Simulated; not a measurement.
# Ni11Br22, r2SCAN: a self-consistent calculation at fixed positions

Program: an electronic-structure code (development build), plane waves with its own PAW datasets. The cell is a slab in vacuum. It was generated, and needn't be a real material.

## Input

Lengths are in Å, energies in eV and positions fractional. Keys for the starting density, mixing and convergence are left out.

```yaml
crystal:
  lattice:
    - [6.521033, 0.0, 0.0]
    - [1.079839, -3.597298, 0.0]
    - [0.0, 0.0, 44.191157]
  atoms:
    - { symbol: Ni, position: [0.912654, 0.608875, 0.062821] }
    - { symbol: Ni, position: [0.815823, 0.172354, 0.137457] }
    - { symbol: Ni, position: [0.728695, 0.694881, 0.211328] }
    - { symbol: Ni, position: [0.647216, 0.241994, 0.284152] }
    - { symbol: Ni, position: [0.531008, 0.809123, 0.357697] }
    - { symbol: Ni, position: [0.449473, 0.362319, 0.431602] }
    - { symbol: Ni, position: [0.352958, 0.898056, 0.50455] }
    - { symbol: Ni, position: [0.240627, 0.489974, 0.576189] }
    - { symbol: Ni, position: [0.17864, 0.000184, 0.649273] }
    - { symbol: Ni, position: [0.057964, 0.571038, 0.724472] }
    - { symbol: Ni, position: [0.973954, 0.101335, 0.796644] }
    - { symbol: Br, position: [0.761857, 0.666827, 0.00835] }
    - { symbol: Br, position: [0.662279, 0.24651, 0.082515] }
    - { symbol: Br, position: [0.566118, 0.772376, 0.158093] }
    - { symbol: Br, position: [0.473957, 0.308927, 0.230325] }
    - { symbol: Br, position: [0.367216, 0.899972, 0.303696] }
    - { symbol: Br, position: [0.278359, 0.43495, 0.375817] }
    - { symbol: Br, position: [0.172484, 0.984084, 0.452175] }
    - { symbol: Br, position: [0.092343, 0.543897, 0.524082] }
    - { symbol: Br, position: [0.998075, 0.09067, 0.596288] }
    - { symbol: Br, position: [0.906852, 0.648331, 0.669925] }
    - { symbol: Br, position: [0.814106, 0.169124, 0.745076] }
    - { symbol: Br, position: [0.186635, 0.995662, 0.04402] }
    - { symbol: Br, position: [0.085731, 0.54079, 0.117904] }
    - { symbol: Br, position: [0.987546, 0.073755, 0.191228] }
    - { symbol: Br, position: [0.880535, 0.634458, 0.266043] }
    - { symbol: Br, position: [0.794711, 0.180897, 0.337964] }
    - { symbol: Br, position: [0.704667, 0.727877, 0.412305] }
    - { symbol: Br, position: [0.608434, 0.283837, 0.488025] }
    - { symbol: Br, position: [0.497604, 0.832761, 0.558478] }
    - { symbol: Br, position: [0.432495, 0.362732, 0.631002] }
    - { symbol: Br, position: [0.342769, 0.915145, 0.705372] }
    - { symbol: Br, position: [0.230338, 0.480214, 0.778811] }
kpoints:
  mp_grid: { grid: [3, 5, 1], shift: [0.5, 0.5, 0.0] }
magnetization:
  spin_polarized: false
scf:
  occupations: { method: fermi_dirac, width: 0.0252 }
  lower_state_search: "off"
hamiltonian:
  pseudopotentials: { kind: paw }
  xc: r2scan
basis:
  ecutwfc: 500
```

## Result

- Free energy: -125745.6640 eV per cell, -3810.4747 eV per atom (its zero depends on the PAW datasets)
- Energy extrapolated to zero smearing: -125745.5455 eV per cell
- Valence electrons: 352
- k-points at the start of the run: 8
- Spin: not polarised

Electrons near each atom are the smooth valence density's integral over a sphere (radii in Å: Ni 1.38, Br 1.40). The spheres may overlap, only waves up to 11 Å⁻¹ are summed, and the values aren't ionic charges.

| Atom | Electrons |
|---|---|
| Ni 1 | 17.08 |
| Ni 2 | 17.14 |
| Ni 3 | 17.20 |
| Ni 4 | 17.23 |
| Ni 5 | 17.16 |
| Ni 6 | 17.08 |
| Ni 7 | 17.23 |
| Ni 8 | 17.26 |
| Ni 9 | 17.12 |
| Ni 10 | 17.14 |
| Ni 11 | 17.07 |
| Br 12 | 5.92 |
| Br 13 | 6.05 |
| Br 14 | 6.07 |
| Br 15 | 6.07 |
| Br 16 | 6.04 |
| Br 17 | 6.06 |
| Br 18 | 6.04 |
| Br 19 | 6.09 |
| Br 20 | 6.08 |
| Br 21 | 6.05 |
| Br 22 | 6.10 |
| Br 23 | 5.94 |
| Br 24 | 6.03 |
| Br 25 | 6.07 |
| Br 26 | 6.10 |
| Br 27 | 6.07 |
| Br 28 | 6.06 |
| Br 29 | 6.06 |
| Br 30 | 6.08 |
| Br 31 | 6.05 |
| Br 32 | 6.02 |
| Br 33 | 6.07 |

Long-wave Fourier components of the smooth valence density, as the integral over the cell of the density times exp(-iG·r), in electrons:

| h k l | d, Å | Re | Im |
|---|---|---|---|
| 0 0 1 | 44.191 | -68.3 | -39.9 |
| 0 0 2 | 22.096 | -30.0 | -56.1 |
| 0 0 3 | 14.730 | 0.60 | -42.0 |
| 0 0 4 | 11.048 | 13.8 | -20.6 |
| 0 0 5 | 8.838 | 3.29 | 0.36 |
| 0 0 6 | 7.365 | -9.74 | 0.67 |
| 0 0 7 | 6.313 | -16.2 | -8.01 |
| 1 0 0 | 6.246 | 7.65 | 3.69 |
| 1 0 1 | 6.184 | 129 | 127 |
| 1 0 -1 | 6.184 | -19.9 | 4.97 |
| 1 0 2 | 6.010 | -34.0 | -93.2 |
| 1 0 -2 | 6.010 | -19.5 | 13.0 |
| 1 0 3 | 5.750 | 2.83 | -35.4 |
| 1 0 -3 | 5.750 | -9.97 | 21.3 |

This state isn't known to be the ground state. Spin polarisation was switched off, and a magnetic state may lie much lower.
